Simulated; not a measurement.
# MnNb, a composed functional: a self-consistent calculation at fixed positions

Program: an electronic-structure code (development build), plane waves with its own PAW datasets. The cell is a known structure type with other elements put in, then strained and with its atoms displaced. It was generated, and needn't be a real material.

## Input

Lengths are in Å, energies in eV and positions fractional. Keys for the starting density, mixing and convergence are left out.

```yaml
crystal:
  lattice:
    - [2.991805, 0.003626, 0.004772]
    - [0.003626, 2.990804, 0.006749]
    - [0.004772, 0.006749, 3.061744]
  atoms:
    - { symbol: Mn, position: [0.960263, 0.03491, 0.995598], spin: 4.5 }
    - { symbol: Nb, position: [0.507541, 0.498121, 0.496037], spin: 1.0 }
kpoints:
  mp_grid: { grid: [6, 6, 6], shift: [0.5, 0.5, 0.5] }
magnetization:
  spin_polarized: true
scf:
  occupations: { method: gaussian, width: 0.1221 }
hamiltonian:
  pseudopotentials: { kind: paw }
  xc: { exchange: r2scan, correlation: pbe }
basis:
  ecutwfc: 500
```

## Result

- Free energy: -8466.3042 eV per cell, -4233.1521 eV per atom (its zero depends on the PAW datasets)
- Energy extrapolated to zero smearing: -8466.2984 eV per cell
- Valence electrons: 28
- k-points at the start of the run: 108
- Spin: collinear, with every site's spin moment under 0.01 μB

Electrons near each atom are the smooth valence density's integral over a sphere (radii in Å: Mn 1.40, Nb 1.40). The spheres may overlap, only waves up to 11 Å⁻¹ are summed, and the values aren't ionic charges.

| Atom | Electrons |
|---|---|
| Mn 1 | 15.13 |
| Nb 2 | 11.68 |

Long-wave Fourier components of the smooth valence density, as its integral over the cell times exp(-iG·r), in electrons:

| h k l | d, Å | Re | Im |
|---|---|---|---|
| 0 0 1 | 3.062 | 3.65 | 0.12 |
| 1 0 0 | 2.992 | 3.35 | 2.93 |
| 0 1 0 | 2.991 | 3.42 | -2.38 |
| 0 1 1 | 2.144 | 12.0 | -1.37 |
| 1 0 1 | 2.143 | 11.8 | 2.10 |
| 1 0 -1 | 2.136 | 11.9 | 1.46 |
| 0 1 -1 | 2.135 | 11.8 | -2.00 |
| 1 1 0 | 2.118 | 12.0 | 0.10 |
| 1 -1 0 | 2.113 | 11.1 | 3.33 |
| 1 1 1 | 1.746 | 3.57 | 0.40 |
| 1 -1 -1 | 1.740 | 2.98 | 2.91 |
| 1 -1 1 | 1.738 | 2.81 | 3.08 |
| 1 1 -1 | 1.737 | 3.58 | 0.18 |
| 0 0 2 | 1.531 | 7.19 | 0.39 |

This state isn't known to be the ground state.
